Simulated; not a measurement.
# PdCl4Ag2, PBEsol with spin-orbit coupling: a self-consistent calculation at fixed positions

Program: an electronic-structure code (development build), plane waves with its own PAW datasets. The cell is a known structure type with other elements put in, at an estimated volume. It was generated, and needn't be a real material.

## Input

Lengths are in Å, energies in eV and positions fractional. Keys for the starting density, mixing and convergence are left out.

```yaml
crystal:
  lattice:
    - [6.990826, 0.0, 0.0]
    - [0.0, 6.990826, 0.0]
    - [0.0, 0.0, 4.179075]
  atoms:
    - { symbol: Pd, position: [0.0, 0.0, 0.0], spin: 1, spin_axis: [0.0, 0.0, 1.0] }
    - { symbol: Cl, position: [0.2278, 0.2278, 0.0] }
    - { symbol: Cl, position: [0.7722, 0.2278, 0.0] }
    - { symbol: Cl, position: [0.7722, 0.7722, 0.0] }
    - { symbol: Cl, position: [0.2278, 0.7722, 0.0] }
    - { symbol: Ag, position: [0.0, 0.5, 0.5] }
    - { symbol: Ag, position: [0.5, 0.0, 0.5] }
kpoints:
  mp_grid: { grid: [3, 3, 4], shift: [0.5, 0.5, 0.5] }
magnetization:
  noncollinear: true
  spin_orbit: true
scf:
  occupations: { method: methfessel_paxton, width: 0.1202 }
hamiltonian:
  pseudopotentials: { kind: paw_fr }
  xc: pbesol
basis:
  ecutwfc: 420
```

## Result

- Free energy: -26202.2437 eV per cell, -3743.1777 eV per atom (its zero depends on the PAW datasets)
- Energy extrapolated to zero smearing: -26202.2437 eV per cell
- Valence electrons: 84
- k-points at the start of the run: 6
- Spin: spinor wavefunctions, with every site's spin moment under 0.01 μB

Electrons near each atom are the smooth valence density's integral over a sphere (radii in Å: Pd 1.40, Cl 1.28, Ag 1.40). The spheres may overlap, only waves up to 11 Å⁻¹ are summed, and the values aren't ionic charges.

| Atom | Electrons |
|---|---|
| Pd 1 | 17.59 |
| Cl 2 | 6.19 |
| Cl 3 | 6.19 |
| Cl 4 | 6.19 |
| Cl 5 | 6.19 |
| Ag 6 | 17.64 |
| Ag 7 | 17.64 |

Long-wave Fourier components of the smooth valence density, as its integral over the cell times exp(-iG·r), in electrons:

| h k l | d, Å | Re | Im |
|---|---|---|---|
| 0 1 0 | 6.991 | 19.9 | 0.00 |
| 1 0 0 | 6.991 | 19.9 | 0.00 |
| 1 1 0 | 4.943 | -16.6 | 0.00 |
| 1 -1 0 | 4.943 | -16.6 | 0.00 |
| 0 0 1 | 4.179 | 3.44 | 0.00 |
| 0 1 1 | 3.587 | 15.4 | 0.00 |
| 0 1 -1 | 3.587 | 15.4 | 0.00 |
| 1 0 1 | 3.587 | 15.4 | 0.00 |
| 1 0 -1 | 3.587 | 15.4 | 0.00 |
| 0 2 0 | 3.495 | 24.5 | 0.00 |
| 2 0 0 | 3.495 | 24.5 | 0.00 |
| 1 1 1 | 3.191 | 38.6 | 0.00 |
| 1 1 -1 | 3.191 | 38.6 | 0.00 |
| 1 -1 1 | 3.191 | 38.6 | 0.00 |

This state isn't known to be the ground state.
